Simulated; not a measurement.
# Ca4Si8, r2SCAN: a self-consistent calculation at fixed positions

Program: an electronic-structure code (development build), plane waves with its own PAW datasets. The cell is a slab in vacuum. It was generated, and needn't be a real material.

## Input

Lengths are in Å, energies in eV and positions fractional. Keys for the starting density, mixing and convergence are left out.

```yaml
crystal:
  lattice:
    - [5.570814, 0.0, 0.0]
    - [1.701989, 5.325895, 0.0]
    - [0.0, 0.0, 23.14994737]
  atoms:
    - { symbol: Ca, position: [0.058798, 0.068512, 0.36717146] }
    - { symbol: Ca, position: [0.532696, 0.474035, 0.4420247] }
    - { symbol: Ca, position: [0.962569, 0.966497, 0.51832276] }
    - { symbol: Ca, position: [0.392358, 0.272072, 0.59263064] }
    - { symbol: Si, position: [0.658492, 0.00077, 0.41090526] }
    - { symbol: Si, position: [0.028617, 0.374782, 0.47226511] }
    - { symbol: Si, position: [0.392655, 0.833641, 0.55184585] }
    - { symbol: Si, position: [0.929424, 0.243894, 0.63282854] }
    - { symbol: Si, position: [0.003165, 0.628753, 0.40428386] }
    - { symbol: Si, position: [0.326835, 0.09803, 0.48182628] }
    - { symbol: Si, position: [0.761409, 0.507912, 0.56149603] }
    - { symbol: Si, position: [0.195403, 0.828912, 0.63002132] }
kpoints:
  mp_grid: { grid: [4, 4, 1], shift: [0.0, 0.5, 0.0] }
magnetization:
  spin_polarized: false
scf:
  occupations: { method: fermi_dirac }
  lower_state_search: "off"
hamiltonian:
  pseudopotentials: { kind: paw }
  xc: r2scan
efield:
  axis: 3
  dipole_correction: true
basis:
  ecutwfc: 500
```

## Result

- Free energy: -12394.6102 eV per cell, -1032.8842 eV per atom (its zero depends on the PAW datasets)
- Energy extrapolated to zero smearing: -12394.5448 eV per cell
- Valence electrons: 72
- k-points at the start of the run: 8
- Spin: not polarised

Electrons near each atom are the smooth valence density's integral over a sphere (radii in Å: Ca 1.40, Si 1.40). The spheres may overlap, only waves up to 11 Å⁻¹ are summed, and the values aren't ionic charges.

| Atom | Electrons |
|---|---|
| Ca 1 | 8.56 |
| Ca 2 | 8.65 |
| Ca 3 | 8.88 |
| Ca 4 | 8.62 |
| Si 5 | 3.49 |
| Si 6 | 4.22 |
| Si 7 | 4.09 |
| Si 8 | 3.40 |
| Si 9 | 3.64 |
| Si 10 | 4.26 |
| Si 11 | 3.54 |
| Si 12 | 3.42 |

Long-wave Fourier components of the smooth valence density, as its integral over the cell times exp(-iG·r), in electrons:

| h k l | d, Å | Re | Im |
|---|---|---|---|
| 0 0 1 | 23.150 | -60.9 | -1.14 |
| 0 0 2 | 11.575 | 34.2 | 1.68 |
| 0 0 3 | 7.717 | -6.67 | -1.16 |
| 0 0 4 | 5.787 | -9.42 | -0.29 |
| 0 1 0 | 5.326 | 7.17 | -10.2 |
| 1 0 0 | 5.306 | 5.27 | -5.29 |
| 0 1 1 | 5.190 | -3.80 | 6.02 |
| 0 1 -1 | 5.190 | -6.46 | 9.99 |
| 1 0 1 | 5.172 | -0.72 | -0.52 |
| 1 0 -1 | 5.172 | -5.40 | 7.93 |
| 0 1 2 | 4.838 | -1.50 | -1.49 |
| 0 1 -2 | 4.838 | 2.98 | -4.00 |
| 1 0 2 | 4.824 | -5.41 | 5.45 |
| 1 0 -2 | 4.824 | 2.64 | -5.42 |

This state isn't known to be the ground state.
